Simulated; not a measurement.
# Au2B, RPBE: a self-consistent calculation at fixed positions

Program: an electronic-structure code (development build), plane waves with its own PAW datasets. The cell is a known structure type with other elements put in, then strained and with its atoms displaced. It was generated, and needn't be a real material.

## Input

Lengths are in Å, energies in eV and positions fractional. Keys for the starting density, mixing and convergence are left out.

```yaml
crystal:
  lattice:
    - [4.243531, -0.004442, -0.073898]
    - [-2.125612, 3.798793, -0.03654]
    - [-0.048307, -0.055472, 2.751168]
  atoms:
    - { symbol: Au, position: [0.307924, 0.577593, 0.465029] }
    - { symbol: Au, position: [0.669321, 0.350661, 0.59608] }
    - { symbol: B, position: [0.006549, 0.023879, 0.022497] }
kpoints:
  mp_grid: { grid: [5, 5, 7], shift: [0.0, 0.0, 0.5] }
magnetization:
  spin_polarized: false
scf:
  occupations: { method: fermi_dirac }
  lower_state_search: "off"
hamiltonian:
  pseudopotentials: { kind: paw }
  xc: rpbe
basis:
  ecutwfc: 420
```

## Result

- Free energy: -26478.1512 eV per cell, -8826.0504 eV per atom (its zero depends on the PAW datasets)
- Energy extrapolated to zero smearing: -26478.1305 eV per cell
- Valence electrons: 41
- k-points at the start of the run: 88
- Spin: not polarised

Electrons near each atom are the smooth valence density's integral over a sphere (radii in Å: Au 1.40, B 1.15). The spheres may overlap, only waves up to 11 Å⁻¹ are summed, and the values aren't ionic charges.

| Atom | Electrons |
|---|---|
| Au 1 | 18.35 |
| Au 2 | 18.33 |
| B 3 | 2.19 |

Long-wave Fourier components of the smooth valence density, as its integral over the cell times exp(-iG·r), in electrons:

| h k l | d, Å | Re | Im |
|---|---|---|---|
| 0 1 0 | 3.794 | -18.7 | -4.93 |
| 1 -1 0 | 3.707 | -5.73 | 1.30 |
| 1 0 0 | 3.698 | -9.81 | -0.87 |
| 0 0 1 | 2.748 | -18.3 | 3.62 |
| 0 1 -1 | 2.269 | 7.43 | 3.04 |
| 1 0 -1 | 2.260 | 12.9 | 3.38 |
| 1 -1 -1 | 2.220 | -1.71 | 0.05 |
| 1 -1 1 | 2.196 | 10.3 | -3.53 |
| 0 1 1 | 2.185 | 16.0 | 0.40 |
| 1 -2 0 | 2.175 | 13.0 | -4.90 |
| 1 1 0 | 2.170 | 14.5 | 4.23 |
| 1 0 1 | 2.155 | 0.85 | -0.13 |
| 2 -1 0 | 2.121 | 15.8 | -1.23 |
| 0 2 0 | 1.897 | 1.99 | 0.77 |

This state isn't known to be the ground state.
